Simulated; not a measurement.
# N6Cs2, PBE: a self-consistent calculation at fixed positions

Program: an electronic-structure code (development build), plane waves with its own PAW datasets. The cell is disordered. It was generated, and needn't be a real material.

## Input

Lengths are in Å, energies in eV and positions fractional. Keys for the starting density, mixing and convergence are left out.

```yaml
crystal:
  lattice:
    - [5.333521, -0.807014, 0.326589]
    - [0.627968, 5.940189, -1.025561]
    - [0.301658, 0.171175, 5.576074]
  atoms:
    - { symbol: "N", position: [0.772291, 0.448527, 0.954882] }
    - { symbol: "N", position: [0.053512, 0.680624, 0.562962] }
    - { symbol: "N", position: [0.213287, 0.174071, 0.932583] }
    - { symbol: "N", position: [0.887131, 0.034684, 0.025064] }
    - { symbol: Cs, position: [0.277378, 0.680922, 0.03906] }
    - { symbol: Cs, position: [0.662298, 0.07276, 0.55435] }
    - { symbol: "N", position: [0.733107, 0.559196, 0.462761] }
    - { symbol: "N", position: [0.156049, 0.353702, 0.428659] }
kpoints:
  mp_grid: { grid: [4, 3, 3], shift: [0.0, 0.0, 0.0] }
magnetization:
  spin_polarized: false
scf:
  occupations: { method: fermi_dirac }
  lower_state_search: "off"
hamiltonian:
  pseudopotentials: { kind: paw }
  xc: pbe
basis:
  ecutwfc: 420
```

## Result

- Free energy: -13621.7859 eV per cell, -1702.7232 eV per atom (its zero depends on the PAW datasets)
- Energy extrapolated to zero smearing: -13621.5944 eV per cell
- Valence electrons: 48
- k-points at the start of the run: 19
- Spin: not polarised

Electrons near each atom are the smooth valence density's integral over a sphere (radii in Å: N 1.02, Cs 1.40). The spheres may overlap, only waves up to 11 Å⁻¹ are summed, and the values aren't ionic charges.

| Atom | Electrons |
|---|---|
| N 1 | 4.10 |
| N 2 | 4.20 |
| N 3 | 4.16 |
| N 4 | 4.17 |
| Cs 5 | 6.70 |
| Cs 6 | 6.70 |
| N 7 | 4.15 |
| N 8 | 4.11 |

Long-wave Fourier components of the smooth valence density, as its integral over the cell times exp(-iG·r), in electrons:

| h k l | d, Å | Re | Im |
|---|---|---|---|
| 0 1 0 | 6.002 | -3.55 | -1.27 |
| 0 0 1 | 5.508 | 0.54 | 1.70 |
| 1 0 0 | 5.367 | 6.83 | 1.42 |
| 0 1 -1 | 4.345 | 1.81 | -3.11 |
| 1 -1 0 | 4.084 | -3.23 | 1.36 |
| 1 0 1 | 4.058 | -0.71 | -5.26 |
| 1 1 0 | 3.923 | -0.02 | 1.64 |
| 0 1 1 | 3.821 | 4.14 | 1.02 |
| 1 0 -1 | 3.660 | 2.05 | -4.47 |
| 1 -1 1 | 3.576 | 6.80 | -0.06 |
| 1 1 -1 | 3.208 | 9.65 | -5.28 |
| 1 1 1 | 3.182 | 7.94 | -6.74 |
| 1 -1 -1 | 3.048 | 0.03 | 2.69 |
| 0 2 0 | 3.001 | 2.89 | -8.12 |

This state isn't known to be the ground state.
